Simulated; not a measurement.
# S4Ta2Sn2, PBE: a self-consistent calculation at fixed positions

Program: an electronic-structure code (development build), plane waves with its own PAW datasets. The cell is a known structure type with other elements put in, at an estimated volume. It was generated, and needn't be a real material.

## Input

Lengths are in Å, energies in eV and positions fractional. Keys for the starting density, mixing and convergence are left out.

```yaml
crystal:
  lattice:
    - [3.384132, 0.0, 0.0]
    - [-1.692066, 2.930746, 0.0]
    - [0.0, 0.0, 17.68423]
  atoms:
    - { symbol: S, position: [0.0, 0.0, 0.16] }
    - { symbol: S, position: [0.0, 0.0, 0.66] }
    - { symbol: S, position: [0.0, 0.0, 0.34] }
    - { symbol: S, position: [0.0, 0.0, 0.84] }
    - { symbol: Ta, position: [0.3333, 0.6667, 0.25] }
    - { symbol: Ta, position: [0.6666, 0.3333, 0.75] }
    - { symbol: Sn, position: [0.0, 0.0, 0.0] }
    - { symbol: Sn, position: [0.0, 0.0, 0.5] }
kpoints:
  mp_grid: { grid: [6, 6, 1], shift: [0.0, 0.0, 0.0] }
magnetization:
  spin_polarized: false
scf:
  occupations: { method: methfessel_paxton, width: 0.0312 }
  lower_state_search: "off"
hamiltonian:
  pseudopotentials: { kind: paw }
  xc: pbe
basis:
  ecutwfc: 420
```

## Result

- Free energy: -35528.0479 eV per cell, -4441.0060 eV per atom (its zero depends on the PAW datasets)
- Energy extrapolated to zero smearing: -35528.0476 eV per cell
- Valence electrons: 78
- k-points at the start of the run: 13
- Spin: not polarised

Electrons near each atom are the smooth valence density's integral over a sphere (radii in Å: S 1.32, Ta 1.40, Sn 1.40). The spheres may overlap, only waves up to 11 Å⁻¹ are summed, and the values aren't ionic charges.

| Atom | Electrons |
|---|---|
| S 1 | 5.47 |
| S 2 | 5.47 |
| S 3 | 5.47 |
| S 4 | 5.47 |
| Ta 5 | 11.21 |
| Ta 6 | 11.21 |
| Sn 7 | 12.06 |
| Sn 8 | 12.06 |

Long-wave Fourier components of the smooth valence density, as its integral over the cell times exp(-iG·r), in electrons:

| h k l | d, Å | Re | Im |
|---|---|---|---|
| 0 0 2 | 8.842 | -7.16 | 0.00 |
| 0 0 4 | 4.421 | 28.9 | 0.00 |
| 0 0 6 | 2.947 | 13.4 | 0.00 |
| 0 1 0 | 2.931 | 19.5 | 0.00 |
| 1 0 0 | 2.931 | 19.5 | 0.00 |
| 1 -1 0 | 2.931 | 19.5 | 0.00 |
| 0 1 1 | 2.891 | 10.8 | 0.00 |
| 0 1 -1 | 2.891 | -10.8 | 0.00 |
| 1 0 1 | 2.891 | -10.8 | 0.00 |
| 1 0 -1 | 2.891 | 10.8 | 0.00 |
| 1 -1 1 | 2.891 | 10.8 | 0.00 |
| 1 -1 -1 | 2.891 | -10.8 | 0.00 |
| 0 1 2 | 2.782 | 17.1 | 0.00 |
| 0 1 -2 | 2.782 | 17.1 | 0.00 |

This state isn't known to be the ground state.
